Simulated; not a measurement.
# O2HgCs2, a composed functional: a self-consistent calculation at fixed positions

Program: an electronic-structure code (development build), plane waves with its own PAW datasets. The cell is strained, with displaced atoms. It was generated, and needn't be a real material.

## Input

Lengths are in Å, energies in eV and positions fractional. Keys for the starting density, mixing and convergence are left out.

```yaml
crystal:
  lattice:
    - [-0.01264, 4.470557, -0.002266]
    - [4.486332, -0.01264, 0.001338]
    - [2.234614, 2.232738, -7.51572]
  atoms:
    - { symbol: O, position: [0.123245, 0.108198, 0.7312] }
    - { symbol: O, position: [0.848731, 0.882433, 0.277404] }
    - { symbol: Hg, position: [0.987223, 0.010345, 0.008656] }
    - { symbol: Cs, position: [0.312739, 0.357559, 0.32595] }
    - { symbol: Cs, position: [0.623137, 0.658196, 0.696882] }
kpoints:
  mp_grid: { grid: [4, 4, 3], shift: [0.5, 0.5, 0.0] }
magnetization:
  spin_polarized: false
scf:
  occupations: { method: fermi_dirac }
  lower_state_search: "off"
hamiltonian:
  pseudopotentials: { kind: paw }
  xc: { exchange: r2scan, correlation: pbesol }
basis:
  ecutwfc: 500
```

## Result

- Free energy: -26374.0951 eV per cell, -5274.8190 eV per atom (its zero depends on the PAW datasets)
- Energy extrapolated to zero smearing: -26374.0951 eV per cell
- Valence electrons: 50
- k-points at the start of the run: 24
- Spin: not polarised

Electrons near each atom are the smooth valence density's integral over a sphere (radii in Å: O 0.95, Hg 1.40, Cs 1.40). The spheres may overlap, only waves up to 11 Å⁻¹ are summed, and the values aren't ionic charges.

| Atom | Electrons |
|---|---|
| O 1 | 5.55 |
| O 2 | 5.57 |
| Hg 3 | 18.70 |
| Cs 4 | 6.69 |
| Cs 5 | 6.70 |

Long-wave Fourier components of the smooth valence density, as the integral over the cell of the density times exp(-iG·r), in electrons:

| h k l | d, Å | Re | Im |
|---|---|---|---|
| 0 0 1 | 7.515 | 10.7 | -0.52 |
| 0 1 0 | 4.300 | 17.9 | -0.49 |
| 0 1 1 | 4.298 | 16.2 | -1.22 |
| 1 0 1 | 4.286 | 17.3 | 0.14 |
| 1 0 0 | 4.284 | 17.1 | 0.73 |
| 0 0 2 | 3.758 | -1.68 | -0.16 |
| 0 1 -1 | 3.343 | 13.3 | -0.40 |
| 0 1 2 | 3.341 | 11.5 | -3.49 |
| 1 0 2 | 3.337 | 12.5 | -0.25 |
| 1 0 -1 | 3.334 | 12.0 | 2.77 |
| 1 -1 0 | 3.176 | 28.7 | 4.09 |
| 1 1 1 | 3.158 | 28.8 | 0.85 |
| 1 -1 1 | 2.926 | 10.2 | 0.74 |
| 1 -1 -1 | 2.924 | 7.05 | 1.43 |

This state isn't known to be the ground state.
